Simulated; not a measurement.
# Zn5Y, HSE06: a self-consistent calculation at fixed positions

Program: an electronic-structure code (development build), plane waves with its own PAW datasets. The cell matches entry 1527720 of the Crystallography Open Database, at 0.975 times its volume per atom.

## Input

Lengths are in Å, energies in eV and positions fractional. Keys for the starting density, mixing and convergence are left out.

```yaml
crystal:
  lattice:
    - [2.570857, 4.452853, 0.0]
    - [-2.570857, 4.452853, 0.0]
    - [0.0, 0.0, 4.345417]
  atoms:
    - { symbol: Zn, position: [0.5, 0.5, 0.5] }
    - { symbol: Zn, position: [0.5, 0.0, 0.5] }
    - { symbol: Zn, position: [0.0, 0.5, 0.5] }
    - { symbol: Zn, position: [0.3333, 0.3334, 0.0] }
    - { symbol: Zn, position: [0.6666, 0.6667, 0.0] }
    - { symbol: "Y", position: [0.0, 0.0, 0.0] }
kpoints:
  mp_grid: { grid: [2, 2, 3], shift: [0, 0, 0] }
magnetization:
  spin_polarized: false
scf:
  occupations: { method: fermi_dirac }
hamiltonian:
  pseudopotentials: { kind: paw }
  xc: hse06
basis:
  ecutwfc: 420
```

## Result

The hybrid ran on the mesh above. Its free energy and density were then corrected to a 4×4×4 mesh, by adding the change that a PBE run showed between the two meshes.

- Free energy: -20447.6412 eV per cell, -3407.9402 eV per atom (its zero depends on the PAW datasets)
- Valence electrons: 71
- k-points at the start of the run: 6
- Spin: not polarised

Electrons near each atom are the smooth valence density's integral over a sphere (radii in Å: Zn 1.40, Y 1.40). The spheres may overlap, only waves up to 11 Å⁻¹ are summed, and the values aren't ionic charges.

| Atom | Electrons |
|---|---|
| Zn 1 | 11.47 |
| Zn 2 | 11.47 |
| Zn 3 | 11.47 |
| Zn 4 | 11.46 |
| Zn 5 | 11.46 |
| Y 6 | 8.83 |

Long-wave Fourier components of the smooth valence density, as its integral over the cell times exp(-iG·r), in electrons:

| h k l | d, Å | Re | Im |
|---|---|---|---|
| 0 1 0 | 4.453 | -12.6 | 0.00 |
| 1 0 0 | 4.453 | -12.6 | 0.00 |
| 1 1 0 | 4.453 | -12.6 | 0.00 |
| 0 0 1 | 4.345 | -2.69 | 0.00 |
| 0 1 1 | 3.110 | 5.35 | 0.00 |
| 0 1 -1 | 3.110 | 5.35 | 0.00 |
| 1 0 1 | 3.110 | 5.35 | 0.00 |
| 1 0 -1 | 3.110 | 5.35 | 0.00 |
| 1 1 1 | 3.110 | 5.36 | 0.00 |
| 1 1 -1 | 3.110 | 5.36 | 0.00 |
| 1 -1 0 | 2.571 | 11.9 | 0.01 |
| 1 2 0 | 2.571 | 11.9 | 0.00 |
| 2 1 0 | 2.571 | 11.9 | 0.00 |
| 0 2 0 | 2.226 | 17.3 | 0.00 |

This state isn't known to be the ground state.
